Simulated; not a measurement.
# K2SbP, LDA with spin-orbit coupling: a self-consistent calculation at fixed positions

Program: an electronic-structure code (development build), plane waves with its own PAW datasets. The cell is a known structure type with other elements put in, then strained and with its atoms displaced. It was generated, and needn't be a real material.

## Input

Lengths are in Å, energies in eV and positions fractional. Keys for the starting density, mixing and convergence are left out.

```yaml
crystal:
  lattice:
    - [2.205049, 3.842513, 0.002186]
    - [-2.214542, 3.847994, 0.010776]
    - [-0.011137, -2.551044, 7.289595]
  atoms:
    - { symbol: K, position: [0.268266, 0.211989, 0.72044] }
    - { symbol: K, position: [0.767039, 0.73998, 0.313283] }
    - { symbol: Sb, position: [0.983689, 0.03016, 0.004905] }
    - { symbol: P, position: [0.534988, 0.463713, 0.4741] }
kpoints:
  mp_grid: { grid: [5, 5, 3], shift: [0.5, 0.0, 0.0] }
magnetization:
  noncollinear: true
  spin_orbit: true
scf:
  occupations: { method: cold, width: 0.1925 }
hamiltonian:
  pseudopotentials: { kind: paw_fr }
  xc: lda
basis:
  ecutwfc: 420
```

## Result

- Free energy: -10054.1306 eV per cell, -2513.5326 eV per atom (its zero depends on the PAW datasets)
- Energy extrapolated to zero smearing: -10054.1190 eV per cell
- Valence electrons: 38
- k-points at the start of the run: 38
- Spin: spinor wavefunctions, with every site's spin moment under 0.01 μB

Electrons near each atom are the smooth valence density's integral over a sphere (radii in Å: K 1.40, Sb 1.40, P 1.39). The spheres may overlap, only waves up to 11 Å⁻¹ are summed, and the values aren't ionic charges.

| Atom | Electrons |
|---|---|
| K 1 | 7.92 |
| K 2 | 8.01 |
| Sb 3 | 12.95 |
| P 4 | 4.13 |

Long-wave Fourier components of the smooth valence density, as its integral over the cell times exp(-iG·r), in electrons:

| h k l | d, Å | Re | Im |
|---|---|---|---|
| 0 0 1 | 7.294 | 4.69 | -0.67 |
| 1 1 -1 | 3.785 | 10.2 | 0.19 |
| 0 1 0 | 3.782 | 8.71 | -2.43 |
| 1 0 0 | 3.769 | 7.75 | 1.68 |
| 0 0 2 | 3.647 | 2.97 | 2.27 |
| 1 1 0 | 3.631 | 0.96 | -1.34 |
| 1 0 -1 | 3.615 | 1.20 | 0.48 |
| 0 1 -1 | 3.614 | 1.42 | -4.34 |
| 0 1 1 | 3.148 | 20.4 | -0.82 |
| 1 1 -2 | 3.141 | 19.9 | 1.41 |
| 1 0 1 | 3.134 | 20.8 | -1.61 |
| 1 1 1 | 2.893 | 10.5 | -1.49 |
| 1 0 -2 | 2.884 | 12.4 | 2.73 |
| 0 1 -2 | 2.877 | 11.2 | 0.70 |

A later search on this cell and these settings reached a lower state, so the state above isn't the ground state.
